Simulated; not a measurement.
# Tl2Sb2Ba2, r2SCAN: a self-consistent calculation at fixed positions

Program: an electronic-structure code (development build), plane waves with its own PAW datasets. The cell is a known structure type with other elements put in, at an estimated volume. It was generated, and needn't be a real material.

## Input

Lengths are in Å, energies in eV and positions fractional. Keys for the starting density, mixing and convergence are left out.

```yaml
crystal:
  lattice:
    - [2.503923, 4.336917, 0.0]
    - [-2.503923, 4.336917, 0.0]
    - [0.0, 0.0, 9.501137]
  atoms:
    - { symbol: Tl, position: [0.0, 0.0, 0.0] }
    - { symbol: Tl, position: [0.0, 0.0, 0.5] }
    - { symbol: Sb, position: [0.3333, 0.3334, 0.75] }
    - { symbol: Sb, position: [0.6666, 0.6667, 0.25] }
    - { symbol: Ba, position: [0.3333, 0.3334, 0.25] }
    - { symbol: Ba, position: [0.6666, 0.6667, 0.75] }
kpoints:
  mp_grid: { grid: [4, 4, 2], shift: [0.0, 0.0, 0.5] }
magnetization:
  spin_polarized: false
scf:
  occupations: { method: gaussian, width: 0.0504 }
  lower_state_search: "off"
hamiltonian:
  pseudopotentials: { kind: paw }
  xc: r2scan
basis:
  ecutwfc: 500
```

## Result

- Free energy: -47844.3361 eV per cell, -7974.0560 eV per atom (its zero depends on the PAW datasets)
- Energy extrapolated to zero smearing: -47844.3361 eV per cell
- Valence electrons: 76
- k-points at the start of the run: 7
- Spin: not polarised

Electrons near each atom are the smooth valence density's integral over a sphere (radii in Å: Tl 1.40, Sb 1.40, Ba 1.40). The spheres may overlap, only waves up to 11 Å⁻¹ are summed, and the values aren't ionic charges.

| Atom | Electrons |
|---|---|
| Tl 1 | 11.21 |
| Tl 2 | 11.21 |
| Sb 3 | 13.34 |
| Sb 4 | 13.34 |
| Ba 5 | 7.56 |
| Ba 6 | 7.56 |

Long-wave Fourier components of the smooth valence density, as its integral over the cell times exp(-iG·r), in electrons:

| h k l | d, Å | Re | Im |
|---|---|---|---|
| 0 0 2 | 4.751 | -16.9 | 0.00 |
| 1 0 0 | 4.337 | 1.63 | -0.01 |
| 0 1 0 | 4.337 | 1.63 | 0.01 |
| 1 1 0 | 4.337 | 1.64 | 0.00 |
| 1 0 1 | 3.945 | 10.1 | 0.00 |
| 1 0 -1 | 3.945 | -10.1 | 0.00 |
| 0 1 1 | 3.945 | 10.1 | 0.00 |
| 0 1 -1 | 3.945 | -10.1 | 0.00 |
| 1 1 1 | 3.945 | -10.1 | 0.00 |
| 1 1 -1 | 3.945 | 10.1 | 0.00 |
| 0 1 2 | 3.203 | 28.0 | 0.00 |
| 0 1 -2 | 3.203 | 28.0 | 0.00 |
| 1 0 2 | 3.203 | 28.0 | 0.00 |
| 1 0 -2 | 3.203 | 28.0 | 0.00 |

This state isn't known to be the ground state.
